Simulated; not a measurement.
# Tm2N2, PBE: a self-consistent calculation at fixed positions

Program: an electronic-structure code (development build), plane waves with its own PAW datasets. The cell is strained, with displaced atoms. It was generated, and needn't be a real material.

## Input

Lengths are in Å, energies in eV and positions fractional. Keys for the starting density, mixing and convergence are left out.

```yaml
crystal:
  lattice:
    - [-2.254733, -0.023535, 2.285519]
    - [2.387197, -0.072976, 2.417982]
    - [-0.049441, 4.702372, -0.096511]
  atoms:
    - { symbol: Tm, position: [0.032388, 0.002636, 0.000832] }
    - { symbol: Tm, position: [0.485101, 0.566003, 0.503513] }
    - { symbol: "N", position: [0.95792, 0.977489, 0.480533] }
    - { symbol: "N", position: [0.494996, 0.492913, 0.977938] }
kpoints:
  mp_grid: { grid: [6, 5, 4], shift: [0.5, 0.0, 0.0] }
magnetization:
  spin_polarized: false
scf:
  occupations: { method: fermi_dirac }
  lower_state_search: "off"
hamiltonian:
  pseudopotentials: { kind: paw }
  xc: pbe
basis:
  ecutwfc: 420
```

## Result

- Free energy: -26595.0274 eV per cell, -6648.7568 eV per atom (its zero depends on the PAW datasets)
- Energy extrapolated to zero smearing: -26594.7381 eV per cell
- Valence electrons: 56
- k-points at the start of the run: 60
- Spin: not polarised

Electrons near each atom are the smooth valence density's integral over a sphere (radii in Å: Tm 1.40, N 1.02). The spheres may overlap, only waves up to 11 Å⁻¹ are summed, and the values aren't ionic charges.

| Atom | Electrons |
|---|---|
| Tm 1 | 21.23 |
| Tm 2 | 21.34 |
| N 3 | 4.94 |
| N 4 | 4.90 |

Long-wave Fourier components of the smooth valence density, as its integral over the cell times exp(-iG·r), in electrons:

| h k l | d, Å | Re | Im |
|---|---|---|---|
| 0 0 1 | 4.699 | -0.01 | 0.40 |
| 0 1 0 | 3.395 | 1.38 | 6.90 |
| 1 0 0 | 3.210 | -0.38 | -3.99 |
| 0 1 -1 | 2.810 | 22.5 | -5.72 |
| 0 1 1 | 2.697 | 21.9 | -7.98 |
| 1 0 -1 | 2.668 | 22.6 | -1.30 |
| 1 0 1 | 2.633 | 22.7 | -3.67 |
| 0 0 2 | 2.349 | 31.8 | 0.70 |
| 1 1 0 | 2.348 | 30.8 | -5.75 |
| 1 -1 0 | 2.318 | 29.7 | 4.23 |
| 1 1 -1 | 2.135 | 0.36 | 0.17 |
| 1 -1 1 | 2.095 | 1.22 | -8.16 |
| 1 1 1 | 2.067 | 0.65 | 0.67 |
| 1 -1 -1 | 2.063 | 1.41 | -8.45 |

This state isn't known to be the ground state.
